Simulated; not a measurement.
# YS6C3H3, a composed functional: a self-consistent calculation at fixed positions

Program: an electronic-structure code (development build), plane waves with its own PAW datasets. The cell is a known structure type with other elements put in, then strained and with its atoms displaced. It was generated, and needn't be a real material.

## Input

Lengths are in Å, energies in eV and positions fractional. Keys for the starting density, mixing and convergence are left out.

```yaml
crystal:
  lattice:
    - [6.106577, 3.519218, 1.76974]
    - [-6.108627, 3.645589, 1.490259]
    - [0.108416, -7.116141, 1.519231]
  atoms:
    - { symbol: "Y", position: [0.076881, 0.081008, 0.075375] }
    - { symbol: S, position: [0.186163, 0.177167, 0.789374] }
    - { symbol: S, position: [0.80011, 0.191379, 0.190789] }
    - { symbol: S, position: [0.186483, 0.782326, 0.17816] }
    - { symbol: S, position: [0.482824, 0.493846, 0.730953] }
    - { symbol: S, position: [0.734479, 0.483377, 0.480786] }
    - { symbol: S, position: [0.478166, 0.718074, 0.476023] }
    - { symbol: C, position: [0.448046, 0.46326, 0.923244] }
    - { symbol: C, position: [0.912407, 0.461395, 0.456464] }
    - { symbol: C, position: [0.4601, 0.90773, 0.443769] }
    - { symbol: H, position: [0.695167, 0.696119, 0.223599] }
    - { symbol: H, position: [0.216699, 0.68272, 0.683025] }
    - { symbol: H, position: [0.704246, 0.208586, 0.700378] }
kpoints:
  mp_grid: { grid: [4, 4, 4], shift: [0.0, 0.5, 0.5] }
magnetization:
  spin_polarized: false
scf:
  occupations: { method: fermi_dirac, width: 0.0594 }
  lower_state_search: "off"
hamiltonian:
  pseudopotentials: { kind: paw }
  xc: { exchange: { rpw86: 0.87, slater: 0.13 }, correlation: lyp }
basis:
  ecutwfc: 420
```

## Result

- Free energy: -10118.6061 eV per cell, -778.3543 eV per atom (its zero depends on the PAW datasets)
- Energy extrapolated to zero smearing: -10118.6061 eV per cell
- Valence electrons: 62
- k-points at the start of the run: 32
- Spin: not polarised

Electrons near each atom are the smooth valence density's integral over a sphere (radii in Å: Y 1.40, S 1.32, C 1.06, H 0.66). The spheres may overlap, only waves up to 11 Å⁻¹ are summed, and the values aren't ionic charges.

| Atom | Electrons |
|---|---|
| Y 1 | 8.80 |
| S 2 | 6.01 |
| S 3 | 6.13 |
| S 4 | 5.99 |
| S 5 | 5.80 |
| S 6 | 6.21 |
| S 7 | 5.96 |
| C 8 | 4.56 |
| C 9 | 4.96 |
| C 10 | 4.67 |
| H 11 | 0.66 |
| H 12 | 0.64 |
| H 13 | 0.66 |

Long-wave Fourier components of the smooth valence density, as its integral over the cell times exp(-iG·r), in electrons:

| h k l | d, Å | Re | Im |
|---|---|---|---|
| 0 1 -1 | 6.214 | 7.47 | -0.73 |
| 1 -1 0 | 6.102 | 6.88 | 1.18 |
| 1 0 -1 | 6.100 | 6.55 | -0.98 |
| 1 0 0 | 4.430 | -1.10 | -3.41 |
| 0 0 1 | 4.326 | -1.27 | -3.68 |
| 0 1 0 | 4.314 | -2.13 | -2.68 |
| 1 -1 1 | 3.615 | 11.8 | 9.67 |
| 1 1 -1 | 3.600 | 11.6 | 8.95 |
| 1 -2 1 | 3.566 | -4.14 | -1.11 |
| 1 1 -2 | 3.565 | -5.19 | -0.64 |
| 2 -1 -1 | 3.501 | -5.56 | 2.23 |
| 1 -1 -1 | 3.449 | 10.8 | -8.74 |
| 2 -1 0 | 3.133 | -0.01 | -10.4 |
| 2 0 -1 | 3.128 | -0.24 | -9.27 |

This state isn't known to be the ground state.
